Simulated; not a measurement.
# Al2HgSe4, PBE: a self-consistent calculation at fixed positions

Program: an electronic-structure code (development build), plane waves with its own PAW datasets. The cell is a known structure type with other elements put in, then strained and with its atoms displaced. It was generated, and needn't be a real material.

## Input

Lengths are in Å, energies in eV and positions fractional. Keys for the starting density, mixing and convergence are left out.

```yaml
crystal:
  lattice:
    - [0.011092, 5.67718, -0.010308]
    - [5.777073, 0.011092, -0.044281]
    - [2.935475, 2.853771, -5.495702]
  atoms:
    - { symbol: Al, position: [0.531197, 0.501867, 0.997275] }
    - { symbol: Hg, position: [0.021359, 0.01186, 0.974847] }
    - { symbol: Al, position: [0.725106, 0.187144, 0.550528] }
    - { symbol: Se, position: [0.428465, 0.406388, 0.710341] }
    - { symbol: Se, position: [0.528728, 0.070965, 0.295415] }
    - { symbol: Se, position: [0.85225, 0.831449, 0.728457] }
    - { symbol: Se, position: [0.159832, 0.683463, 0.264709] }
kpoints:
  mp_grid: { grid: [4, 4, 4], shift: [0.0, 0.5, 0.0] }
magnetization:
  spin_polarized: false
scf:
  occupations: { method: fermi_dirac }
  lower_state_search: "off"
hamiltonian:
  pseudopotentials: { kind: paw }
  xc: pbe
basis:
  ecutwfc: 420
```

## Result

- Free energy: -36767.1604 eV per cell, -5252.4515 eV per atom (its zero depends on the PAW datasets)
- Energy extrapolated to zero smearing: -36767.1604 eV per cell
- Valence electrons: 90
- k-points at the start of the run: 32
- Spin: not polarised

Electrons near each atom are the smooth valence density's integral over a sphere (radii in Å: Al 1.40, Hg 1.40, Se 1.40). The spheres may overlap, only waves up to 11 Å⁻¹ are summed, and the values aren't ionic charges.

| Atom | Electrons |
|---|---|
| Al 1 | 2.34 |
| Hg 2 | 18.61 |
| Al 3 | 2.21 |
| Se 4 | 15.13 |
| Se 5 | 14.95 |
| Se 6 | 15.34 |
| Se 7 | 14.95 |

Long-wave Fourier components of the smooth valence density, as its integral over the cell times exp(-iG·r), in electrons:

| h k l | d, Å | Re | Im |
|---|---|---|---|
| 0 0 1 | 5.468 | 6.33 | 3.24 |
| 0 1 1 | 5.140 | 16.3 | -7.05 |
| 0 1 0 | 5.076 | 17.7 | 8.39 |
| 1 0 1 | 5.046 | 5.57 | 1.29 |
| 1 0 0 | 5.031 | 4.34 | -4.49 |
| 1 1 1 | 4.057 | 12.1 | -4.57 |
| 1 -1 0 | 4.041 | 15.5 | -9.52 |
| 1 1 2 | 3.279 | 17.7 | -38.2 |
| 1 -1 -1 | 3.263 | 15.5 | -45.6 |
| 1 1 0 | 3.238 | 12.2 | 34.1 |
| 1 -1 1 | 3.237 | 12.5 | 46.6 |
| 0 1 2 | 3.104 | 11.0 | 0.31 |
| 1 0 2 | 3.072 | 18.7 | 4.05 |
| 1 0 -1 | 3.062 | 27.5 | -5.06 |

This state isn't known to be the ground state.
